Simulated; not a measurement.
# Sn4Nb10Si2, r2SCAN: a self-consistent calculation at fixed positions

Program: an electronic-structure code (development build), plane waves with its own PAW datasets. The cell is a slab in vacuum. It was generated, and needn't be a real material.

## Input

Lengths are in Å, energies in eV and positions fractional. Keys for the starting density, mixing and convergence are left out.

```yaml
crystal:
  lattice:
    - [8.098367, 0.0, 0.0]
    - [-1.010019, -7.583579, 0.0]
    - [0.0, 0.0, 17.492886]
  atoms:
    - { symbol: Sn, position: [0.525691, 0.804856, 0.043544] }
    - { symbol: Sn, position: [0.905575, 0.458651, 0.087061] }
    - { symbol: Sn, position: [0.674372, 0.049509, 0.222381] }
    - { symbol: Sn, position: [0.297397, 0.384671, 0.179072] }
    - { symbol: Nb, position: [0.156824, 0.266038, 0.020752] }
    - { symbol: Nb, position: [0.443131, 0.728319, 0.20898] }
    - { symbol: Nb, position: [0.040406, 0.573248, 0.252351] }
    - { symbol: Nb, position: [0.761026, 0.109424, 0.054797] }
    - { symbol: Nb, position: [0.835429, 0.764109, 0.146036] }
    - { symbol: Nb, position: [0.19764, 0.673389, 0.0755] }
    - { symbol: Nb, position: [0.372552, 0.079954, 0.111956] }
    - { symbol: Nb, position: [0.014338, 0.17438, 0.184308] }
    - { symbol: Nb, position: [0.545379, 0.466966, 0.070918] }
    - { symbol: Nb, position: [0.659196, 0.38651, 0.195485] }
    - { symbol: Si, position: [0.057691, 0.962627, 0.065559] }
    - { symbol: Si, position: [0.15738, 0.877907, 0.201835] }
kpoints:
  mp_grid: { grid: [3, 3, 1], shift: [0.5, 0.0, 0.0] }
magnetization:
  spin_polarized: false
scf:
  occupations: { method: fermi_dirac }
  lower_state_search: "off"
hamiltonian:
  pseudopotentials: { kind: paw }
  xc: r2scan
basis:
  ecutwfc: 500
```

## Result

- Free energy: -71057.1598 eV per cell, -4441.0725 eV per atom (its zero depends on the PAW datasets)
- Energy extrapolated to zero smearing: -71056.8998 eV per cell
- Valence electrons: 194
- k-points at the start of the run: 5
- Spin: not polarised

Electrons near each atom are the smooth valence density's integral over a sphere (radii in Å: Sn 1.40, Nb 1.40, Si 1.40). The spheres may overlap, only waves up to 11 Å⁻¹ are summed, and the values aren't ionic charges.

| Atom | Electrons |
|---|---|
| Sn 1 | 12.53 |
| Sn 2 | 12.63 |
| Sn 3 | 12.45 |
| Sn 4 | 12.63 |
| Nb 5 | 11.20 |
| Nb 6 | 11.11 |
| Nb 7 | 11.10 |
| Nb 8 | 11.11 |
| Nb 9 | 11.20 |
| Nb 10 | 11.25 |
| Nb 11 | 11.22 |
| Nb 12 | 11.27 |
| Nb 13 | 11.39 |
| Nb 14 | 11.40 |
| Si 15 | 3.66 |
| Si 16 | 3.53 |

Long-wave Fourier components of the smooth valence density, as its integral over the cell times exp(-iG·r), in electrons:

| h k l | d, Å | Re | Im |
|---|---|---|---|
| 0 0 1 | 17.493 | 115 | -126 |
| 0 0 2 | 8.746 | -9.47 | -112 |
| 1 0 0 | 8.027 | -3.47 | 2.03 |
| 0 1 0 | 7.584 | -12.7 | -6.75 |
| 1 0 1 | 7.296 | -0.56 | 0.10 |
| 1 0 -1 | 7.296 | -9.08 | -2.21 |
| 0 1 1 | 6.958 | -7.82 | 4.10 |
| 0 1 -1 | 6.958 | -2.52 | -16.7 |
| 1 -1 0 | 5.916 | -10.6 | 21.6 |
| 1 0 2 | 5.914 | -0.44 | -0.21 |
| 1 0 -2 | 5.914 | -5.40 | -10.4 |
| 0 0 3 | 5.831 | -34.3 | -29.0 |
| 0 1 2 | 5.730 | -0.67 | 5.47 |
| 0 1 -2 | 5.730 | 9.16 | -8.87 |

This state isn't known to be the ground state.
